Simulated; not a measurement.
# O3PbTi, PBE: a self-consistent calculation at fixed positions

Program: an electronic-structure code (development build), plane waves with its own PAW datasets. The cell matches entry 1521255 of the Crystallography Open Database, at 1.000 times its volume per atom.

## Input

Lengths are in Å, energies in eV and positions fractional. Keys for the starting density, mixing and convergence are left out.

```yaml
crystal:
  lattice:
    - [3.9039, 0.0, 0.0]
    - [0.0, 3.9039, 0.0]
    - [0.0, 0.0, 4.1348]
  atoms:
    - { symbol: O, position: [0.5, 0.0, 0.613] }
    - { symbol: O, position: [0.0, 0.5, 0.613] }
    - { symbol: O, position: [0.5, 0.5, 0.1339] }
    - { symbol: Pb, position: [0.0, 0.0, 0.0] }
    - { symbol: Ti, position: [0.5, 0.5, 0.5281] }
kpoints:
  mp_grid: { grid: [5, 5, 4], shift: [0.0, 0.0, 0.5] }
magnetization:
  spin_polarized: false
scf:
  occupations: { method: fermi_dirac }
  lower_state_search: "off"
hamiltonian:
  pseudopotentials: { kind: paw }
  xc: pbe
basis:
  ecutwfc: 420
```

## Result

- Free energy: -16112.1810 eV per cell, -3222.4362 eV per atom (its zero depends on the PAW datasets)
- Energy extrapolated to zero smearing: -16112.1810 eV per cell
- Valence electrons: 44
- k-points at the start of the run: 12
- Spin: not polarised

Electrons near each atom are the smooth valence density's integral over a sphere (radii in Å: O 0.95, Pb 1.40, Ti 1.40). The spheres may overlap, only waves up to 11 Å⁻¹ are summed, and the values aren't ionic charges.

| Atom | Electrons |
|---|---|
| O 1 | 5.71 |
| O 2 | 5.71 |
| O 3 | 5.81 |
| Pb 4 | 11.83 |
| Ti 5 | 12.54 |

Long-wave Fourier components of the smooth valence density, as its integral over the cell times exp(-iG·r), in electrons:

| h k l | d, Å | Re | Im |
|---|---|---|---|
| 0 0 1 | 4.135 | -3.52 | 4.42 |
| 0 1 0 | 3.904 | -4.35 | 0.00 |
| 1 0 0 | 3.904 | -4.35 | 0.00 |
| 0 1 1 | 2.839 | 10.9 | 2.01 |
| 0 1 -1 | 2.839 | 10.9 | -2.01 |
| 1 0 1 | 2.839 | 10.9 | 2.01 |
| 1 0 -1 | 2.839 | 10.9 | -2.01 |
| 1 1 0 | 2.760 | 9.27 | 0.00 |
| 1 -1 0 | 2.760 | 9.27 | 0.00 |
| 1 1 1 | 2.296 | 7.66 | -6.46 |
| 1 1 -1 | 2.296 | 7.66 | 6.46 |
| 1 -1 1 | 2.296 | 7.66 | -6.46 |
| 1 -1 -1 | 2.296 | 7.66 | 6.46 |
| 0 0 2 | 2.067 | 9.76 | -11.2 |

This state isn't known to be the ground state.
